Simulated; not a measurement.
# Sr2Ti2O6, r2SCAN: a self-consistent calculation at fixed positions

Program: an electronic-structure code (development build), plane waves with its own PAW datasets. The cell matches entry 9006864 of the Crystallography Open Database, at 0.997 times its volume per atom.

## Input

Lengths are in Å, energies in eV and positions fractional. Keys for the starting density, mixing and convergence are left out.

```yaml
crystal:
  lattice:
    - [3.90118489, 0.0, 0.0]
    - [0.0, 7.80236978, 0.0]
    - [0.0, 0.0, 3.90118489]
  atoms:
    - { symbol: Sr, position: [0.5, 0.25, 0.5] }
    - { symbol: Sr, position: [0.5, 0.75, 0.5] }
    - { symbol: Ti, position: [0.0, 0.0, 0.0] }
    - { symbol: Ti, position: [0.0, 0.5, 0.0] }
    - { symbol: O, position: [0.5, 0.0, 0.0] }
    - { symbol: O, position: [0.5, 0.5, 0.0] }
    - { symbol: O, position: [0.0, 0.25, 0.0] }
    - { symbol: O, position: [0.0, 0.75, 0.0] }
    - { symbol: O, position: [0.0, 0.0, 0.5] }
    - { symbol: O, position: [0.0, 0.5, 0.5] }
kpoints:
  mp_grid: { grid: [5, 3, 5], shift: [0.0, 0.5, 0.0] }
magnetization:
  spin_polarized: true
scf:
  occupations: { method: fermi_dirac }
hamiltonian:
  pseudopotentials: { kind: paw }
  xc: r2scan
basis:
  ecutwfc: 500
```

## Result

- Free energy: -15549.4423 eV per cell, -1554.9442 eV per atom (its zero depends on the PAW datasets)
- Energy extrapolated to zero smearing: -15549.4423 eV per cell
- Valence electrons: 80
- k-points at the start of the run: 12
- Spin: collinear, with every site's spin moment under 0.01 μB

Electrons near each atom are the smooth valence density's integral over a sphere (radii in Å: Sr 1.40, Ti 1.40, O 0.95). The spheres may overlap, only waves up to 11 Å⁻¹ are summed, and the values aren't ionic charges.

| Atom | Electrons |
|---|---|
| Sr 1 | 8.05 |
| Sr 2 | 8.05 |
| Ti 3 | 12.03 |
| Ti 4 | 12.03 |
| O 5 | 5.78 |
| O 6 | 5.78 |
| O 7 | 5.78 |
| O 8 | 5.78 |
| O 9 | 5.78 |
| O 10 | 5.78 |

Long-wave Fourier components of the smooth valence density, as its integral over the cell times exp(-iG·r), in electrons:

| h k l | d, Å | Re | Im |
|---|---|---|---|
| 0 0 1 | 3.901 | 15.2 | 0.00 |
| 0 2 0 | 3.901 | 15.2 | 0.00 |
| 1 0 0 | 3.901 | 15.2 | 0.00 |
| 0 2 1 | 2.759 | 13.0 | 0.00 |
| 0 2 -1 | 2.759 | 13.0 | 0.00 |
| 1 0 1 | 2.759 | 13.0 | 0.00 |
| 1 0 -1 | 2.759 | 13.0 | 0.00 |
| 1 2 0 | 2.759 | 13.0 | 0.00 |
| 1 -2 0 | 2.759 | 13.0 | 0.00 |
| 1 2 1 | 2.252 | -16.4 | 0.00 |
| 1 2 -1 | 2.252 | -16.4 | 0.00 |
| 1 -2 1 | 2.252 | -16.4 | 0.00 |
| 1 -2 -1 | 2.252 | -16.4 | 0.00 |
| 0 0 2 | 1.951 | 31.2 | 0.00 |

This state isn't known to be the ground state.
